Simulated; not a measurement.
# TbN, r2SCAN: a self-consistent calculation at fixed positions

Program: an electronic-structure code (development build), plane waves with its own PAW datasets. The cell matches entry 9008735 of the Crystallography Open Database, at 1.006 times its volume per atom.

## Input

Lengths are in Å, energies in eV and positions fractional. Keys for the starting density, mixing and convergence are left out.

```yaml
crystal:
  lattice:
    - [0.0, 2.471811, 2.471811]
    - [2.471811, 0.0, 2.471811]
    - [2.471811, 2.471811, 0.0]
  atoms:
    - { symbol: Tb, position: [0.0, 0.0, 0.0] }
    - { symbol: "N", position: [0.5, 0.5, 0.5] }
kpoints:
  mp_grid: { grid: [6, 6, 6], shift: [0.0, 0.0, 0.0] }
magnetization:
  spin_polarized: false
scf:
  occupations: { method: fermi_dirac }
  lower_state_search: standard
hamiltonian:
  pseudopotentials: { kind: paw }
  xc: r2scan
basis:
  ecutwfc: 500
```

## Result

- Free energy: -10339.5425 eV per cell, -5169.7712 eV per atom (its zero depends on the PAW datasets)
- Energy extrapolated to zero smearing: -10339.5364 eV per cell
- Valence electrons: 24
- k-points at the start of the run: 112 (the crystal's symmetry wasn't imposed)
- Spin: not polarised

Electrons near each atom are the smooth valence density's integral over a sphere (radii in Å: Tb 1.40, N 1.02). The spheres may overlap, only waves up to 11 Å⁻¹ are summed, and the values aren't ionic charges.

| Atom | Electrons |
|---|---|
| Tb 1 | 16.86 |
| N 2 | 4.83 |

Long-wave Fourier components of the smooth valence density, as its integral over the cell times exp(-iG·r), in electrons:

| h k l | d, Å | Re | Im |
|---|---|---|---|
| 0 0 1 | 2.854 | 7.74 | 0.00 |
| 0 1 0 | 2.854 | 7.74 | 0.00 |
| 1 0 0 | 2.854 | 7.74 | 0.00 |
| 1 1 1 | 2.854 | 7.74 | 0.00 |
| 0 1 1 | 2.472 | 12.7 | 0.00 |
| 1 0 1 | 2.472 | 12.7 | 0.00 |
| 1 1 0 | 2.472 | 12.7 | 0.00 |
| 0 1 -1 | 1.748 | 7.68 | 0.00 |
| 1 0 -1 | 1.748 | 7.68 | 0.00 |
| 1 1 2 | 1.748 | 7.68 | 0.00 |
| 1 2 1 | 1.748 | 7.68 | 0.00 |
| 1 -1 0 | 1.748 | 7.68 | 0.00 |
| 2 1 1 | 1.748 | 7.68 | 0.00 |
| 0 1 2 | 1.491 | 3.62 | 0.00 |

This state isn't known to be the ground state.
